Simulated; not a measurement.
# Fe4Na4O8, PBE +U: a self-consistent calculation at fixed positions

Program: an electronic-structure code (development build), plane waves with its own PAW datasets. The cell matches entry 1008927 of the Crystallography Open Database, at 1.006 times its volume per atom.

## Input

Lengths are in Å, energies in eV and positions fractional. Keys for the starting density, mixing and convergence are left out.

```yaml
crystal:
  lattice:
    - [5.68240319, 0.0, 0.0]
    - [0.0, 7.14908836, 0.0]
    - [0.0, 0.0, 5.38686212]
  atoms:
    - { symbol: Fe, position: [0.062, 0.13, 0.0] }
    - { symbol: Fe, position: [0.938, 0.87, 0.5] }
    - { symbol: Fe, position: [0.438, 0.63, 0.5] }
    - { symbol: Fe, position: [0.562, 0.37, 0.0] }
    - { symbol: Na, position: [0.416, 0.151, 0.489] }
    - { symbol: Na, position: [0.584, 0.849, 0.989] }
    - { symbol: Na, position: [0.084, 0.651, 0.989] }
    - { symbol: Na, position: [0.916, 0.349, 0.489] }
    - { symbol: O, position: [0.043, 0.084, 0.339] }
    - { symbol: O, position: [0.957, 0.916, 0.839] }
    - { symbol: O, position: [0.457, 0.584, 0.839] }
    - { symbol: O, position: [0.543, 0.416, 0.339] }
    - { symbol: O, position: [0.38, 0.153, 0.927] }
    - { symbol: O, position: [0.62, 0.847, 0.427] }
    - { symbol: O, position: [0.12, 0.653, 0.427] }
    - { symbol: O, position: [0.88, 0.347, 0.927] }
kpoints:
  mp_grid: { grid: [3, 3, 4], shift: [0.5, 0.5, 0.5] }
magnetization:
  spin_polarized: true
scf:
  occupations: { method: fermi_dirac }
hamiltonian:
  pseudopotentials: { kind: paw }
  xc: pbe
  hubbard:
    projectors: all-electron-ortho-atomic
    sites: [{ species: Fe, l: d, u_eff: 4.78 }]
basis:
  ecutwfc: 420
```

## Result

- Free energy: -28402.4848 eV per cell, -1775.1553 eV per atom (its zero depends on the PAW datasets)
- Energy extrapolated to zero smearing: -28402.4848 eV per cell
- Valence electrons: 148
- k-points at the start of the run: 18 (the crystal's symmetry wasn't imposed)
- Spin: collinear
- Total spin moment of the cell: about 0.0 μB

Electrons near each atom are the smooth valence density's integral over a sphere (radii in Å: Fe 1.40, Na 1.40, O 0.95). The spheres may overlap, only waves up to 11 Å⁻¹ are summed, and the values aren't ionic charges. The spin moments are the program's own, from other spheres that don't overlap.

| Atom | Electrons | Spin moment, μB |
|---|---|---|
| Fe 1 | 16.30 | -3.62 |
| Fe 2 | 16.30 | 3.62 |
| Fe 3 | 16.30 | -3.62 |
| Fe 4 | 16.30 | 3.62 |
| Na 5 | 8.43 | 0.00 |
| Na 6 | 8.43 | 0.00 |
| Na 7 | 8.43 | 0.00 |
| Na 8 | 8.43 | 0.00 |
| O 9 | 5.75 | 0.00 |
| O 10 | 5.75 | 0.00 |
| O 11 | 5.75 | 0.00 |
| O 12 | 5.75 | 0.00 |
| O 13 | 5.71 | -0.01 |
| O 14 | 5.71 | 0.01 |
| O 15 | 5.71 | -0.01 |
| O 16 | 5.71 | 0.01 |

Long-wave Fourier components of the smooth valence density, as its integral over the cell times exp(-iG·r), in electrons:

| h k l | d, Å | Re | Im |
|---|---|---|---|
| 1 1 0 | 4.448 | 27.1 | 0.00 |
| 1 -1 0 | 4.448 | 27.1 | 0.00 |
| 0 1 1 | 4.302 | -3.10 | -23.7 |
| 0 1 -1 | 4.302 | 3.10 | -23.7 |
| 0 2 0 | 3.575 | -9.13 | 0.00 |
| 1 1 1 | 3.430 | -1.03 | -8.64 |
| 1 1 -1 | 3.430 | 1.03 | -8.64 |
| 1 -1 1 | 3.430 | -1.03 | -8.64 |
| 1 -1 -1 | 3.430 | 1.03 | -8.64 |
| 1 2 0 | 3.026 | -45.9 | 0.00 |
| 1 -2 0 | 3.026 | 45.9 | 0.00 |
| 2 0 0 | 2.841 | 59.9 | 0.00 |
| 0 0 2 | 2.693 | 69.9 | 32.2 |
| 2 1 0 | 2.640 | 6.07 | 0.00 |

This state isn't known to be the ground state.
